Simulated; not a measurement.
# Ba2Sb2Li2, a composed functional: a self-consistent calculation at fixed positions

Program: an electronic-structure code (development build), plane waves with its own PAW datasets. The cell matches entry 2200086 of the Crystallography Open Database, at 1.043 times its volume per atom.

## Input

Lengths are in Å, energies in eV and positions fractional. Keys for the starting density, mixing and convergence are left out.

```yaml
crystal:
  lattice:
    - [4.967689, 0.0, 0.0]
    - [-2.483845, 4.302149, 0.0]
    - [0.0, 0.0, 9.141879]
  atoms:
    - { symbol: Ba, position: [0.0, 0.0, 0.0] }
    - { symbol: Ba, position: [0.0, 0.0, 0.5] }
    - { symbol: Sb, position: [0.6667, 0.3333, 0.25] }
    - { symbol: Sb, position: [0.3334, 0.6667, 0.75] }
    - { symbol: Li, position: [0.3333, 0.6667, 0.25] }
    - { symbol: Li, position: [0.6666, 0.3333, 0.75] }
kpoints:
  mp_grid: { grid: [4, 4, 2], shift: [0.0, 0.0, 0.0] }
magnetization:
  spin_polarized: false
scf:
  occupations: { method: fermi_dirac }
  lower_state_search: "off"
hamiltonian:
  pseudopotentials: { kind: paw }
  xc:
    exchange: { pbe: { weight: 1.0, kappa: 1.264, mu: 0.1054 } }
    correlation: { pbe: { weight: 1.0, beta: 0.067 } }
basis:
  ecutwfc: 420
```

## Result

- Free energy: -24845.0009 eV per cell, -4140.8335 eV per atom (its zero depends on the PAW datasets)
- Energy extrapolated to zero smearing: -24844.9973 eV per cell
- Valence electrons: 56
- k-points at the start of the run: 14
- Spin: not polarised

Electrons near each atom are the smooth valence density's integral over a sphere (radii in Å: Ba 1.40, Sb 1.40, Li 1.40). The spheres may overlap, only waves up to 11 Å⁻¹ are summed, and the values aren't ionic charges.

| Atom | Electrons |
|---|---|
| Ba 1 | 7.33 |
| Ba 2 | 7.33 |
| Sb 3 | 13.14 |
| Sb 4 | 13.14 |
| Li 5 | 2.59 |
| Li 6 | 2.59 |

Long-wave Fourier components of the smooth valence density, as its integral over the cell times exp(-iG·r), in electrons:

| h k l | d, Å | Re | Im |
|---|---|---|---|
| 0 0 2 | 4.571 | -16.3 | 0.00 |
| 0 1 0 | 4.302 | -2.45 | 0.00 |
| 1 0 0 | 4.302 | -2.45 | 0.00 |
| 1 -1 0 | 4.302 | -2.45 | 0.00 |
| 0 1 1 | 3.893 | -15.1 | 0.00 |
| 0 1 -1 | 3.893 | 15.1 | 0.00 |
| 1 0 1 | 3.893 | 15.1 | -0.01 |
| 1 0 -1 | 3.893 | -15.1 | 0.01 |
| 1 -1 1 | 3.893 | -15.1 | 0.01 |
| 1 -1 -1 | 3.893 | 15.1 | -0.01 |
| 0 1 2 | 3.133 | 18.4 | 0.00 |
| 0 1 -2 | 3.133 | 18.4 | 0.00 |
| 1 0 2 | 3.133 | 18.4 | 0.00 |
| 1 0 -2 | 3.133 | 18.4 | 0.00 |

This state isn't known to be the ground state.
